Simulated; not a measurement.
# K2Mn2P2F2, a composed functional: a self-consistent calculation at fixed positions

Program: an electronic-structure code (development build), plane waves with its own PAW datasets. The cell is a known structure type with other elements put in, at an estimated volume. It was generated, and needn't be a real material.

## Input

Lengths are in Å, energies in eV and positions fractional. Keys for the starting density, mixing and convergence are left out.

```yaml
crystal:
  lattice:
    - [4.163027, 0.0, 0.0]
    - [0.0, 4.163027, 0.0]
    - [0.0, 0.0, 9.467063]
  atoms:
    - { symbol: K, position: [0.25, 0.25, 0.33343] }
    - { symbol: K, position: [0.75, 0.75, 0.66657] }
    - { symbol: Mn, position: [0.25, 0.75, 0.0] }
    - { symbol: Mn, position: [0.75, 0.25, 0.0] }
    - { symbol: P, position: [0.75, 0.75, 0.1444] }
    - { symbol: P, position: [0.25, 0.25, 0.8556] }
    - { symbol: F, position: [0.25, 0.75, 0.5] }
    - { symbol: F, position: [0.75, 0.25, 0.5] }
kpoints:
  mp_grid: { grid: [4, 4, 2], shift: [0.5, 0.5, 0.0] }
magnetization:
  spin_polarized: false
scf:
  occupations: { method: fermi_dirac }
  lower_state_search: "off"
hamiltonian:
  pseudopotentials: { kind: paw }
  xc: { exchange: { rpw86: 0.49, rpbe: 0.51 }, correlation: lda }
basis:
  ecutwfc: 420
```

## Result

- Free energy: -14223.2082 eV per cell, -1777.9010 eV per atom (its zero depends on the PAW datasets)
- Energy extrapolated to zero smearing: -14222.9784 eV per cell
- Valence electrons: 72
- k-points at the start of the run: 6
- Spin: not polarised

Electrons near each atom are the smooth valence density's integral over a sphere (radii in Å: K 1.40, Mn 1.40, P 1.39, F 0.96). The spheres may overlap, only waves up to 11 Å⁻¹ are summed, and the values aren't ionic charges.

| Atom | Electrons |
|---|---|
| K 1 | 7.88 |
| K 2 | 7.88 |
| Mn 3 | 14.33 |
| Mn 4 | 14.33 |
| P 5 | 4.44 |
| P 6 | 4.44 |
| F 7 | 6.64 |
| F 8 | 6.64 |

Long-wave Fourier components of the smooth valence density, as its integral over the cell times exp(-iG·r), in electrons:

| h k l | d, Å | Re | Im |
|---|---|---|---|
| 0 0 1 | 9.467 | 11.9 | 0.00 |
| 0 0 2 | 4.734 | 30.3 | 0.00 |
| 0 1 1 | 3.811 | -6.37 | 0.00 |
| 0 1 -1 | 3.811 | 6.37 | 0.00 |
| 1 0 1 | 3.811 | -6.37 | 0.00 |
| 1 0 -1 | 3.811 | 6.37 | 0.00 |
| 0 0 3 | 3.156 | 17.1 | 0.00 |
| 0 1 2 | 3.126 | 12.9 | 0.00 |
| 0 1 -2 | 3.126 | -12.9 | 0.00 |
| 1 0 2 | 3.126 | 12.9 | 0.00 |
| 1 0 -2 | 3.126 | -12.9 | 0.00 |
| 1 1 0 | 2.944 | 18.1 | 0.00 |
| 1 -1 0 | 2.944 | -18.1 | 0.00 |
| 1 1 1 | 2.811 | 12.1 | 0.00 |

This state isn't known to be the ground state.
